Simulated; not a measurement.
# NiNa2F6, PBE: a self-consistent calculation at fixed positions

Program: an electronic-structure code (development build), plane waves with its own PAW datasets. The cell is a crystal's, with a point defect. It was generated, and needn't be a real material.

## Input

Lengths are in Å, energies in eV and positions fractional. Keys for the starting density, mixing and convergence are left out.

```yaml
crystal:
  lattice:
    - [2.95201, 0.023255, -0.037747]
    - [1.437418, -5.026718, -0.039844]
    - [0.092129, -0.030845, -7.642871]
  atoms:
    - { symbol: Ni, position: [0.025295, 0.959021, 0.007927] }
    - { symbol: Na, position: [0.269694, 0.511665, 0.71157] }
    - { symbol: Na, position: [0.754811, 0.532457, 0.246461] }
    - { symbol: F, position: [0.938834, 0.165389, 0.793773] }
    - { symbol: F, position: [0.065889, 0.845219, 0.247539] }
    - { symbol: F, position: [0.682273, 0.719411, 0.96414] }
    - { symbol: F, position: [0.434323, 0.243938, 0.418556] }
    - { symbol: F, position: [0.396382, 0.197998, 0.037144] }
    - { symbol: F, position: [0.529983, 0.79496, 0.536249] }
kpoints:
  mp_grid: { grid: [6, 4, 3], shift: [0.0, 0.0, 0.0] }
magnetization:
  spin_polarized: false
scf:
  occupations: { method: fermi_dirac }
  lower_state_search: "off"
hamiltonian:
  pseudopotentials: { kind: paw }
  xc: pbe
basis:
  ecutwfc: 420
```

## Result

- Free energy: -13660.8689 eV per cell, -1517.8743 eV per atom (its zero depends on the PAW datasets)
- Energy extrapolated to zero smearing: -13660.7177 eV per cell
- Valence electrons: 78
- k-points at the start of the run: 38
- Spin: not polarised

Electrons near each atom are the smooth valence density's integral over a sphere (radii in Å: Ni 1.38, Na 1.40, F 0.96). The spheres may overlap, only waves up to 11 Å⁻¹ are summed, and the values aren't ionic charges.

| Atom | Electrons |
|---|---|
| Ni 1 | 18.26 |
| Na 2 | 8.27 |
| Na 3 | 8.46 |
| F 4 | 6.63 |
| F 5 | 6.64 |
| F 6 | 6.71 |
| F 7 | 6.48 |
| F 8 | 6.68 |
| F 9 | 6.48 |

Long-wave Fourier components of the smooth valence density, as the integral over the cell of the density times exp(-iG·r), in electrons:

| h k l | d, Å | Re | Im |
|---|---|---|---|
| 0 0 1 | 7.641 | 17.5 | -3.20 |
| 0 1 0 | 5.038 | 9.84 | 5.86 |
| 0 1 1 | 4.222 | 20.4 | 0.67 |
| 0 1 -1 | 4.190 | 11.5 | 3.69 |
| 0 0 2 | 3.820 | 9.03 | 0.26 |
| 0 1 2 | 3.057 | 27.7 | 4.89 |
| 0 1 -2 | 3.032 | 16.2 | 1.55 |
| 1 0 0 | 2.844 | 5.58 | -1.66 |
| 1 1 0 | 2.820 | 7.98 | 0.85 |
| 1 0 1 | 2.684 | 22.5 | 2.45 |
| 1 1 1 | 2.668 | 7.44 | 1.37 |
| 1 0 -1 | 2.647 | 11.3 | 2.58 |
| 1 1 -1 | 2.623 | 11.2 | -3.08 |
| 0 0 3 | 2.547 | 15.6 | -0.50 |

This state isn't known to be the ground state. Spin polarisation was switched off, and a magnetic state may lie much lower.
